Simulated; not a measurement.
# Co2N4C2, LDA: a self-consistent calculation at fixed positions

Program: an electronic-structure code (development build), plane waves with its own PAW datasets. The cell is strained, with displaced atoms. It was generated, and needn't be a real material.

## Input

Lengths are in Å, energies in eV and positions fractional. Keys for the starting density, mixing and convergence are left out.

```yaml
crystal:
  lattice:
    - [1.537705, 2.71197, -0.018613]
    - [-1.742541, 2.830232, 0.039565]
    - [-0.170032, 0.035354, 9.143593]
  atoms:
    - { symbol: Co, position: [0.009304, 0.012316, 0.504318] }
    - { symbol: Co, position: [0.996118, 0.996336, 0.994561] }
    - { symbol: "N", position: [0.666559, 0.655432, 0.381095] }
    - { symbol: "N", position: [0.347137, 0.322486, 0.882197] }
    - { symbol: "N", position: [0.662365, 0.670274, 0.124655] }
    - { symbol: "N", position: [0.333521, 0.341103, 0.618952] }
    - { symbol: C, position: [0.67316, 0.670333, 0.251161] }
    - { symbol: C, position: [0.334321, 0.330151, 0.746873] }
kpoints:
  mp_grid: { grid: [7, 6, 2], shift: [0.5, 0.5, 0.0] }
magnetization:
  spin_polarized: false
scf:
  occupations: { method: fermi_dirac }
  lower_state_search: "off"
hamiltonian:
  pseudopotentials: { kind: paw }
  xc: lda
basis:
  ecutwfc: 420
```

## Result

- Free energy: -12103.0198 eV per cell, -1512.8775 eV per atom (its zero depends on the PAW datasets)
- Energy extrapolated to zero smearing: -12102.9320 eV per cell
- Valence electrons: 62
- k-points at the start of the run: 42
- Spin: not polarised

Electrons near each atom are the smooth valence density's integral over a sphere (radii in Å: Co 1.39, N 1.02, C 1.06). The spheres may overlap, only waves up to 11 Å⁻¹ are summed, and the values aren't ionic charges.

| Atom | Electrons |
|---|---|
| Co 1 | 16.58 |
| Co 2 | 16.59 |
| N 3 | 5.37 |
| N 4 | 5.28 |
| N 5 | 5.43 |
| N 6 | 5.43 |
| C 7 | 5.63 |
| C 8 | 5.42 |

Long-wave Fourier components of the smooth valence density, as the integral over the cell of the density times exp(-iG·r), in electrons:

| h k l | d, Å | Re | Im |
|---|---|---|---|
| 0 0 1 | 9.139 | -0.20 | 0.84 |
| 0 0 2 | 4.569 | 24.4 | 0.13 |
| 0 0 3 | 3.046 | -0.07 | 2.61 |
| 0 1 0 | 2.910 | 16.0 | -0.75 |
| 0 1 1 | 2.802 | 11.6 | 2.09 |
| 1 1 0 | 2.766 | 15.9 | -1.05 |
| 0 1 -1 | 2.746 | -10.3 | 0.22 |
| 1 0 0 | 2.731 | 15.4 | -0.23 |
| 1 1 1 | 2.651 | -10.5 | 3.08 |
| 1 1 -1 | 2.643 | 10.4 | 1.39 |
| 1 0 -1 | 2.636 | -10.4 | 0.40 |
| 1 0 1 | 2.597 | 9.96 | 1.61 |
| 0 1 2 | 2.495 | 24.0 | -0.58 |
| 0 1 -2 | 2.417 | 23.2 | -1.10 |

This state isn't known to be the ground state. Spin polarisation was switched off, and a magnetic state may lie much lower.
